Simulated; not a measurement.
# F6VHf, a composed functional: a self-consistent calculation at fixed positions

Program: an electronic-structure code (development build), plane waves with its own PAW datasets. The cell matches entry 1532184 of the Crystallography Open Database, at 1.046 times its volume per atom.

## Input

Lengths are in Å, energies in eV and positions fractional. Keys for the starting density, mixing and convergence are left out.

```yaml
crystal:
  lattice:
    - [0.0, 4.081317, 4.081317]
    - [4.081317, 0.0, 4.081317]
    - [4.081317, 4.081317, 0.0]
  atoms:
    - { symbol: F, position: [0.24491, 0.24491, 0.75509] }
    - { symbol: F, position: [0.75509, 0.75509, 0.24491] }
    - { symbol: F, position: [0.75509, 0.24491, 0.24491] }
    - { symbol: F, position: [0.24491, 0.75509, 0.75509] }
    - { symbol: F, position: [0.24491, 0.75509, 0.24491] }
    - { symbol: F, position: [0.75509, 0.24491, 0.75509] }
    - { symbol: V, position: [0.5, 0.5, 0.5] }
    - { symbol: Hf, position: [0.0, 0.0, 0.0] }
kpoints:
  mp_grid: { grid: [4, 4, 4], shift: [0.0, 0.0, 0.0] }
magnetization:
  spin_polarized: false
scf:
  occupations: { method: gaussian, width: 0.0877 }
  lower_state_search: "off"
hamiltonian:
  pseudopotentials: { kind: paw }
  xc: { exchange: rpbe, correlation: pbe }
basis:
  ecutwfc: 420
```

## Result

- Free energy: -23521.2829 eV per cell, -2940.1604 eV per atom (its zero depends on the PAW datasets)
- Energy extrapolated to zero smearing: -23521.2438 eV per cell
- Valence electrons: 81
- k-points at the start of the run: 8
- Spin: not polarised

Electrons near each atom are the smooth valence density's integral over a sphere (radii in Å: F 0.96, V 1.40, Hf 1.40). The spheres may overlap, only waves up to 11 Å⁻¹ are summed, and the values aren't ionic charges.

| Atom | Electrons |
|---|---|
| F 1 | 6.77 |
| F 2 | 6.77 |
| F 3 | 6.77 |
| F 4 | 6.77 |
| F 5 | 6.77 |
| F 6 | 6.77 |
| V 7 | 12.12 |
| Hf 8 | 24.53 |

Long-wave Fourier components of the smooth valence density, as its integral over the cell times exp(-iG·r), in electrons:

| h k l | d, Å | Re | Im |
|---|---|---|---|
| 0 0 1 | 4.713 | 12.1 | 0.00 |
| 0 1 0 | 4.713 | 12.1 | 0.00 |
| 1 0 0 | 4.713 | 12.1 | 0.00 |
| 1 1 1 | 4.713 | 12.1 | 0.00 |
| 0 1 1 | 4.081 | 42.4 | 0.00 |
| 1 0 1 | 4.081 | 42.4 | 0.00 |
| 1 1 0 | 4.081 | 42.4 | 0.00 |
| 0 1 -1 | 2.886 | 14.3 | 0.00 |
| 1 0 -1 | 2.886 | 14.3 | 0.00 |
| 1 1 2 | 2.886 | 14.3 | 0.00 |
| 1 2 1 | 2.886 | 14.3 | 0.00 |
| 1 -1 0 | 2.886 | 14.3 | 0.00 |
| 2 1 1 | 2.886 | 14.3 | 0.00 |
| 1 1 -1 | 2.461 | 7.54 | 0.00 |

This state isn't known to be the ground state.
